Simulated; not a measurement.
# Sn4Nb10Si2, PBE: a self-consistent calculation at fixed positions

Program: an electronic-structure code (development build), plane waves with its own PAW datasets. The cell is strained, with displaced atoms. It was generated, and needn't be a real material.

## Input

Lengths are in Å, energies in eV and positions fractional. Keys for the starting density, mixing and convergence are left out.

```yaml
crystal:
  lattice:
    - [0.130354, -0.11866, 5.306116]
    - [5.327824, -5.479709, 2.908494]
    - [5.056331, 5.33857, -2.641062]
  atoms:
    - { symbol: Sn, position: [0.686413, 0.486696, 0.810727] }
    - { symbol: Sn, position: [0.198367, 0.153924, 0.468539] }
    - { symbol: Sn, position: [0.264916, 0.520798, 0.115243] }
    - { symbol: Sn, position: [0.817823, 0.771683, 0.497071] }
    - { symbol: Nb, position: [0.16269, 0.878045, 0.275769] }
    - { symbol: Nb, position: [0.122503, 0.693288, 0.833847] }
    - { symbol: Nb, position: [0.786773, 0.167609, 0.727636] }
    - { symbol: Nb, position: [0.947938, 0.292666, 0.111936] }
    - { symbol: Nb, position: [0.290687, 0.271172, 0.834425] }
    - { symbol: Nb, position: [0.442904, 0.845095, 0.725511] }
    - { symbol: Nb, position: [0.755206, 0.743104, 0.114012] }
    - { symbol: Nb, position: [0.548629, 0.141903, 0.303951] }
    - { symbol: Nb, position: [0.746831, 0.508651, 0.492725] }
    - { symbol: Nb, position: [0.282608, 0.474492, 0.524097] }
    - { symbol: Si, position: [0.226277, 0.995254, 0.010988] }
    - { symbol: Si, position: [0.72888, 0.966677, 0.981651] }
kpoints:
  mp_grid: { grid: [4, 3, 3], shift: [0.0, 0.5, 0.5] }
magnetization:
  spin_polarized: false
scf:
  occupations: { method: fermi_dirac }
  lower_state_search: "off"
hamiltonian:
  pseudopotentials: { kind: paw }
  xc: pbe
basis:
  ecutwfc: 420
```

## Result

- Free energy: -70887.5361 eV per cell, -4430.4710 eV per atom (its zero depends on the PAW datasets)
- Energy extrapolated to zero smearing: -70887.3609 eV per cell
- Valence electrons: 194
- k-points at the start of the run: 19
- Spin: not polarised

Electrons near each atom are the smooth valence density's integral over a sphere (radii in Å: Sn 1.40, Nb 1.40, Si 1.40). The spheres may overlap, only waves up to 11 Å⁻¹ are summed, and the values aren't ionic charges.

| Atom | Electrons |
|---|---|
| Sn 1 | 12.95 |
| Sn 2 | 12.76 |
| Sn 3 | 12.66 |
| Sn 4 | 12.82 |
| Nb 5 | 11.49 |
| Nb 6 | 11.54 |
| Nb 7 | 11.45 |
| Nb 8 | 11.38 |
| Nb 9 | 11.37 |
| Nb 10 | 11.42 |
| Nb 11 | 11.75 |
| Nb 12 | 11.30 |
| Nb 13 | 11.69 |
| Nb 14 | 11.64 |
| Si 15 | 3.78 |
| Si 16 | 4.12 |

Long-wave Fourier components of the smooth valence density, as its integral over the cell times exp(-iG·r), in electrons:

| h k l | d, Å | Re | Im |
|---|---|---|---|
| 0 1 0 | 7.539 | -14.0 | 0.60 |
| 0 0 1 | 7.352 | -7.16 | 7.46 |
| 0 1 -1 | 5.345 | -5.98 | 12.1 |
| 0 1 1 | 5.186 | -3.59 | -8.50 |
| 1 1 -1 | 4.832 | 0.50 | -2.83 |
| 1 1 0 | 4.815 | -10.1 | 0.67 |
| 1 0 0 | 4.665 | 3.60 | -3.67 |
| 1 0 -1 | 4.626 | 10.8 | 6.37 |
| 0 2 0 | 3.769 | -13.2 | -3.68 |
| 0 0 2 | 3.676 | -3.61 | 0.57 |
| 1 2 -1 | 3.673 | -2.90 | -0.66 |
| 1 2 0 | 3.639 | -12.0 | -7.63 |
| 1 1 -2 | 3.546 | -23.1 | -1.53 |
| 1 1 1 | 3.526 | 14.0 | 10.0 |

This state isn't known to be the ground state.
